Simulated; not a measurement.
# In2Co3S2, PBE0: a self-consistent calculation at fixed positions

Program: an electronic-structure code (development build), plane waves with its own PAW datasets. The cell matches entry 7221270 of the Crystallography Open Database, at 1.023 times its volume per atom.

## Input

Lengths are in Å, energies in eV and positions fractional. Keys for the starting density, mixing and convergence are left out.

```yaml
crystal:
  lattice:
    - [5.53435606, 0.0, 0.0]
    - [2.94176953, 4.68776511, 0.0]
    - [2.94176953, 1.62695822, 4.39637292]
  atoms:
    - { symbol: In, position: [0.0, 0.0, 0.0] }
    - { symbol: Co, position: [0.5, 0.0, 0.0] }
    - { symbol: Co, position: [0.0, 0.5, 0.0] }
    - { symbol: Co, position: [0.0, 0.0, 0.5] }
    - { symbol: S, position: [0.279, 0.279, 0.279] }
    - { symbol: S, position: [0.721, 0.721, 0.721] }
    - { symbol: In, position: [0.5, 0.5, 0.5] }
kpoints:
  mp_grid: { grid: [3, 3, 3], shift: [0, 0, 0] }
magnetization:
  spin_polarized: false
scf:
  occupations: { method: fermi_dirac, width: 0.0959 }
hamiltonian:
  pseudopotentials: { kind: paw }
  xc: pbe0
basis:
  ecutwfc: 420
```

## Result

The hybrid ran on the mesh above. Its free energy and density were then corrected to a 4×4×4 mesh, by adding the change that a PBE run showed between the two meshes.

- Free energy: -28381.3822 eV per cell, -4054.4832 eV per atom (its zero depends on the PAW datasets)
- Valence electrons: 89
- k-points at the start of the run: 6
- Spin: not polarised

Electrons near each atom are the smooth valence density's integral over a sphere (radii in Å: In 1.40, Co 1.39, S 1.32). The spheres may overlap, only waves up to 11 Å⁻¹ are summed, and the values aren't ionic charges.

| Atom | Electrons |
|---|---|
| In 1 | 11.34 |
| Co 2 | 17.11 |
| Co 3 | 17.11 |
| Co 4 | 17.11 |
| S 5 | 5.56 |
| S 6 | 5.56 |
| In 7 | 11.52 |

Long-wave Fourier components of the smooth valence density, as its integral over the cell times exp(-iG·r), in electrons:

| h k l | d, Å | Re | Im |
|---|---|---|---|
| 1 1 1 | 4.590 | -40.2 | 0.00 |
| 0 1 0 | 4.396 | 13.2 | 0.00 |
| 0 0 1 | 4.396 | 13.2 | 0.00 |
| 1 0 0 | 4.396 | 13.2 | 0.00 |
| 0 1 1 | 3.847 | -2.71 | 0.00 |
| 1 0 1 | 3.847 | -2.71 | 0.00 |
| 1 1 0 | 3.847 | -2.71 | 0.00 |
| 1 2 1 | 2.764 | 5.13 | 0.00 |
| 1 1 2 | 2.764 | 5.13 | 0.00 |
| 2 1 1 | 2.764 | 5.13 | 0.00 |
| 0 1 -1 | 2.679 | 5.80 | 0.00 |
| 1 -1 0 | 2.679 | 5.80 | 0.00 |
| 1 0 -1 | 2.679 | 5.80 | 0.00 |
| 1 2 2 | 2.368 | 8.37 | 0.00 |

This state isn't known to be the ground state.
